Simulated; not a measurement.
# O4Ca2Co2Cl2, BLYP: a self-consistent calculation at fixed positions

Program: an electronic-structure code (development build), plane waves with its own PAW datasets. The cell is a known structure type with other elements put in, then strained and with its atoms displaced. It was generated, and needn't be a real material.

## Input

Lengths are in Å, energies in eV and positions fractional. Keys for the starting density, mixing and convergence are left out.

```yaml
crystal:
  lattice:
    - [-0.063703, 3.991318, -0.047994]
    - [5.101101, -2.078857, 0.119159]
    - [1.905421, 0.072277, -7.975332]
  atoms:
    - { symbol: O, position: [0.675211, 0.367778, 0.939409] }
    - { symbol: O, position: [0.334304, 0.654746, 0.041986] }
    - { symbol: Ca, position: [0.613468, 0.223087, 0.714371] }
    - { symbol: Ca, position: [0.410529, 0.793079, 0.287884] }
    - { symbol: Co, position: [0.163361, 0.281785, 0.991845] }
    - { symbol: Co, position: [0.862895, 0.722572, 0.989417] }
    - { symbol: Cl, position: [0.355842, 0.653532, 0.62861] }
    - { symbol: Cl, position: [0.661263, 0.324739, 0.379399] }
    - { symbol: O, position: [0.025525, 0.033855, 0.83492] }
    - { symbol: O, position: [0.991146, 0.941546, 0.156142] }
kpoints:
  mp_grid: { grid: [5, 4, 3], shift: [0.5, 0.0, 0.5] }
magnetization:
  spin_polarized: false
scf:
  occupations: { method: fermi_dirac }
  lower_state_search: "off"
hamiltonian:
  pseudopotentials: { kind: paw }
  xc: blyp
basis:
  ecutwfc: 420
```

## Result

- Free energy: -18368.3390 eV per cell, -1836.8339 eV per atom (its zero depends on the PAW datasets)
- Energy extrapolated to zero smearing: -18368.2285 eV per cell
- Valence electrons: 92
- k-points at the start of the run: 31
- Spin: not polarised

Electrons near each atom are the smooth valence density's integral over a sphere (radii in Å: O 0.95, Ca 1.40, Co 1.39, Cl 1.28). The spheres may overlap, only waves up to 11 Å⁻¹ are summed, and the values aren't ionic charges.

| Atom | Electrons |
|---|---|
| O 1 | 5.66 |
| O 2 | 5.61 |
| Ca 3 | 8.64 |
| Ca 4 | 8.54 |
| Co 5 | 16.88 |
| Co 6 | 17.25 |
| Cl 7 | 6.26 |
| Cl 8 | 6.26 |
| O 9 | 5.68 |
| O 10 | 5.64 |

Long-wave Fourier components of the smooth valence density, as its integral over the cell times exp(-iG·r), in electrons:

| h k l | d, Å | Re | Im |
|---|---|---|---|
| 0 0 1 | 8.008 | 36.1 | 2.97 |
| 0 1 0 | 4.950 | -4.08 | 0.77 |
| 0 1 1 | 4.684 | 9.63 | -0.25 |
| 0 0 2 | 4.004 | 19.2 | 4.13 |
| 0 1 -1 | 3.857 | -14.9 | 3.04 |
| 1 -1 0 | 3.748 | 10.9 | -2.02 |
| 1 0 0 | 3.653 | 5.38 | -0.65 |
| 0 1 2 | 3.502 | -7.59 | -0.15 |
| 1 -1 -1 | 3.474 | 20.1 | -3.87 |
| 1 0 1 | 3.459 | 17.6 | -1.01 |
| 1 -1 1 | 3.321 | 27.9 | -0.51 |
| 1 0 -1 | 3.203 | 25.3 | -2.93 |
| 1 0 2 | 2.846 | 8.26 | -0.62 |
| 0 1 -2 | 2.830 | -21.2 | 1.19 |

This state isn't known to be the ground state.
